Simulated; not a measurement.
# Co4O4, r2SCAN0: a self-consistent calculation at fixed positions

Program: an electronic-structure code (development build), plane waves with its own PAW datasets. The cell is a known structure type with other elements put in, at an estimated volume. It was generated, and needn't be a real material.

## Input

Lengths are in Å, energies in eV and positions fractional. Keys for the starting density, mixing and convergence are left out.

```yaml
crystal:
  lattice:
    - [4.408388, 0.0, 0.0]
    - [0.0, 4.893622, 0.0]
    - [0.0, 0.0, 2.909318]
  atoms:
    - { symbol: Co, position: [0.002, 0.2003, 0.25] }
    - { symbol: Co, position: [0.998, 0.7997, 0.75] }
    - { symbol: Co, position: [0.498, 0.7003, 0.75] }
    - { symbol: Co, position: [0.502, 0.2997, 0.25] }
    - { symbol: O, position: [0.1996, 0.5867, 0.2506] }
    - { symbol: O, position: [0.8004, 0.4133, 0.7506] }
    - { symbol: O, position: [0.3004, 0.0867, 0.7506] }
    - { symbol: O, position: [0.6996, 0.9133, 0.2506] }
kpoints:
  mp_grid: { grid: [3, 3, 4], shift: [0, 0, 0] }
magnetization:
  spin_polarized: false
scf:
  occupations: { method: fermi_dirac }
hamiltonian:
  pseudopotentials: { kind: paw }
  xc: r2scan0
basis:
  ecutwfc: 500
```

## Result

The hybrid ran on the mesh above. Its free energy and density were then corrected to a 4×4×6 mesh, by adding the change that an r2SCAN run showed between the two meshes.

- Free energy: -22777.6270 eV per cell, -2847.2034 eV per atom (its zero depends on the PAW datasets)
- Valence electrons: 92
- k-points at the start of the run: 12
- Spin: not polarised

Electrons near each atom are the smooth valence density's integral over a sphere (radii in Å: Co 1.39, O 0.95). The spheres may overlap, only waves up to 11 Å⁻¹ are summed, and the values aren't ionic charges.

| Atom | Electrons |
|---|---|
| Co 1 | 17.67 |
| Co 2 | 17.67 |
| Co 3 | 17.67 |
| Co 4 | 17.67 |
| O 5 | 5.83 |
| O 6 | 5.83 |
| O 7 | 5.83 |
| O 8 | 5.83 |

Long-wave Fourier components of the smooth valence density, as its integral over the cell times exp(-iG·r), in electrons:

| h k l | d, Å | Re | Im |
|---|---|---|---|
| 1 1 0 | 3.275 | 11.1 | 0.00 |
| 1 -1 0 | 3.275 | 11.1 | 0.00 |
| 0 1 1 | 2.501 | -35.3 | -0.03 |
| 0 1 -1 | 2.501 | 35.3 | -0.03 |
| 0 2 0 | 2.447 | -29.2 | 0.00 |
| 2 0 0 | 2.204 | 30.7 | 0.00 |
| 1 1 1 | 2.175 | 10.9 | -0.04 |
| 1 1 -1 | 2.175 | -10.9 | -0.04 |
| 1 -1 1 | 2.175 | 10.9 | -0.04 |
| 1 -1 -1 | 2.175 | -10.9 | -0.04 |
| 1 2 0 | 2.139 | -11.2 | 0.00 |
| 1 -2 0 | 2.139 | 11.2 | 0.00 |
| 2 1 0 | 2.010 | 2.73 | 0.00 |
| 2 -1 0 | 2.010 | -2.73 | 0.00 |

This state isn't known to be the ground state.
